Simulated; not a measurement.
# La4Sb4Rh2PbMn, PBE: a self-consistent calculation at fixed positions

Program: an electronic-structure code (development build), plane waves with its own PAW datasets. The cell is a stack of two films. It was generated, and needn't be a real material.

## Input

Lengths are in Å, energies in eV and positions fractional. Keys for the starting density, mixing and convergence are left out.

```yaml
crystal:
  lattice:
    - [4.61212, -0.027646, 0.018793]
    - [2.282118, 3.906748, 0.020822]
    - [0.082022, 0.057582, 19.920392]
  atoms:
    - { symbol: La, position: [0.807115, 0.723717, 0.047355] }
    - { symbol: La, position: [0.098732, 0.100927, 0.248324] }
    - { symbol: La, position: [0.439802, 0.423901, 0.433937] }
    - { symbol: La, position: [0.782864, 0.765966, 0.64122] }
    - { symbol: Sb, position: [0.465204, 0.453977, 0.145976] }
    - { symbol: Sb, position: [0.806959, 0.755713, 0.340093] }
    - { symbol: Sb, position: [0.070526, 0.153372, 0.535313] }
    - { symbol: Sb, position: [0.492011, 0.417138, 0.730415] }
    - { symbol: Rh, position: [0.013258, 0.079376, 0.904446] }
    - { symbol: Rh, position: [0.30691, 0.387497, 0.826669] }
    - { symbol: Pb, position: [0.325358, 0.390939, 0.951584] }
    - { symbol: Mn, position: [0.704129, 0.691284, 0.855898] }
kpoints:
  mp_grid: { grid: [5, 5, 1], shift: [0.5, 0.0, 0.5] }
magnetization:
  spin_polarized: false
scf:
  occupations: { method: fermi_dirac }
  lower_state_search: "off"
hamiltonian:
  pseudopotentials: { kind: paw }
  xc: pbe
basis:
  ecutwfc: 420
```

## Result

- Free energy: -79552.8569 eV per cell, -6629.4047 eV per atom (its zero depends on the PAW datasets)
- Energy extrapolated to zero smearing: -79552.6510 eV per cell
- Valence electrons: 167
- k-points at the start of the run: 13
- Spin: not polarised

Electrons near each atom are the smooth valence density's integral over a sphere (radii in Å: La 1.40, Sb 1.40, Rh 1.40, Pb 1.40, Mn 1.40). The spheres may overlap, only waves up to 11 Å⁻¹ are summed, and the values aren't ionic charges.

| Atom | Electrons |
|---|---|
| La 1 | 8.23 |
| La 2 | 8.17 |
| La 3 | 8.16 |
| La 4 | 8.19 |
| Sb 5 | 13.22 |
| Sb 6 | 13.30 |
| Sb 7 | 13.19 |
| Sb 8 | 13.62 |
| Rh 9 | 16.12 |
| Rh 10 | 16.69 |
| Pb 11 | 12.36 |
| Mn 12 | 14.19 |

Long-wave Fourier components of the smooth valence density, as its integral over the cell times exp(-iG·r), in electrons:

| h k l | d, Å | Re | Im |
|---|---|---|---|
| 0 0 1 | 19.920 | 22.6 | 24.1 |
| 0 0 2 | 9.960 | -3.78 | 31.5 |
| 0 0 3 | 6.640 | -18.7 | 15.1 |
| 0 0 4 | 4.980 | -20.4 | -2.84 |
| 1 0 0 | 3.996 | -4.49 | -1.92 |
| 0 0 5 | 3.984 | -16.4 | 7.56 |
| 1 1 0 | 3.954 | -0.34 | 13.3 |
| 1 0 1 | 3.921 | -2.14 | -12.4 |
| 0 1 0 | 3.920 | -24.1 | -10.5 |
| 1 0 -1 | 3.915 | -14.3 | -0.06 |
| 1 1 1 | 3.886 | -2.08 | 9.29 |
| 1 1 -1 | 3.871 | 6.14 | 12.0 |
| 0 1 1 | 3.851 | -2.06 | -11.4 |
| 0 1 -1 | 3.842 | -23.2 | 7.60 |

This state isn't known to be the ground state.
